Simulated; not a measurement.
# Hg4Si4S8, PBE: a self-consistent calculation at fixed positions

Program: an electronic-structure code (development build), plane waves with its own PAW datasets. The cell is a known structure type with other elements put in, then strained and with its atoms displaced. It was generated, and needn't be a real material.

## Input

Lengths are in Å, energies in eV and positions fractional. Keys for the starting density, mixing and convergence are left out.

```yaml
crystal:
  lattice:
    - [3.859507, 0.003463, 0.000176]
    - [0.011823, 13.137888, 0.008376]
    - [0.000306, 0.004272, 6.742756]
  atoms:
    - { symbol: Hg, position: [0.478145, 0.137501, 0.962713] }
    - { symbol: Hg, position: [0.539175, 0.861346, 0.458244] }
    - { symbol: Hg, position: [0.513127, 0.336481, 0.647779] }
    - { symbol: Hg, position: [0.519147, 0.644616, 0.103401] }
    - { symbol: Si, position: [0.057429, 0.099364, 0.463126] }
    - { symbol: Si, position: [0.032207, 0.885981, 0.959491] }
    - { symbol: Si, position: [0.022372, 0.384789, 0.129296] }
    - { symbol: Si, position: [0.005838, 0.600231, 0.629995] }
    - { symbol: S, position: [0.558612, 0.472483, 0.860663] }
    - { symbol: S, position: [0.524923, 0.526676, 0.352625] }
    - { symbol: S, position: [0.96817, 0.235548, 0.852842] }
    - { symbol: S, position: [0.995485, 0.780144, 0.358098] }
    - { symbol: S, position: [0.486033, 0.252414, 0.373538] }
    - { symbol: S, position: [0.528153, 0.740814, 0.879969] }
    - { symbol: S, position: [0.479154, 0.01497, 0.199752] }
    - { symbol: S, position: [0.536662, 0.978714, 0.691364] }
kpoints:
  mp_grid: { grid: [5, 2, 3], shift: [0.5, 0.0, 0.5] }
magnetization:
  spin_polarized: false
scf:
  occupations: { method: fermi_dirac }
  lower_state_search: "off"
hamiltonian:
  pseudopotentials: { kind: paw }
  xc: pbe
basis:
  ecutwfc: 420
```

## Result

- Free energy: -65006.0201 eV per cell, -4062.8763 eV per atom (its zero depends on the PAW datasets)
- Energy extrapolated to zero smearing: -65006.0135 eV per cell
- Valence electrons: 144
- k-points at the start of the run: 16
- Spin: not polarised

Electrons near each atom are the smooth valence density's integral over a sphere (radii in Å: Hg 1.40, Si 1.40, S 1.32). The spheres may overlap, only waves up to 11 Å⁻¹ are summed, and the values aren't ionic charges.

| Atom | Electrons |
|---|---|
| Hg 1 | 18.83 |
| Hg 2 | 19.08 |
| Hg 3 | 18.95 |
| Hg 4 | 19.16 |
| Si 5 | 2.64 |
| Si 6 | 2.60 |
| Si 7 | 2.57 |
| Si 8 | 2.53 |
| S 9 | 5.33 |
| S 10 | 5.31 |
| S 11 | 5.44 |
| S 12 | 5.56 |
| S 13 | 5.46 |
| S 14 | 5.88 |
| S 15 | 5.39 |
| S 16 | 5.43 |

Long-wave Fourier components of the smooth valence density, as its integral over the cell times exp(-iG·r), in electrons:

| h k l | d, Å | Re | Im |
|---|---|---|---|
| 0 1 0 | 13.138 | 4.47 | -1.10 |
| 0 0 1 | 6.743 | 3.56 | 2.76 |
| 0 2 0 | 6.569 | -16.3 | -0.32 |
| 0 1 1 | 6.002 | 20.7 | -6.90 |
| 0 1 -1 | 5.996 | -28.5 | -3.75 |
| 0 2 1 | 4.708 | -12.0 | -49.4 |
| 0 2 -1 | 4.702 | 13.6 | -42.0 |
| 0 3 0 | 4.379 | 1.31 | 5.99 |
| 1 0 0 | 3.860 | -66.0 | 6.74 |
| 1 1 0 | 3.705 | -6.18 | -1.37 |
| 1 -1 0 | 3.701 | 4.01 | -3.68 |
| 0 3 1 | 3.675 | 8.04 | -7.83 |
| 0 3 -1 | 3.671 | -2.98 | -16.8 |
| 0 0 2 | 3.371 | 18.1 | 0.03 |

This state isn't known to be the ground state.
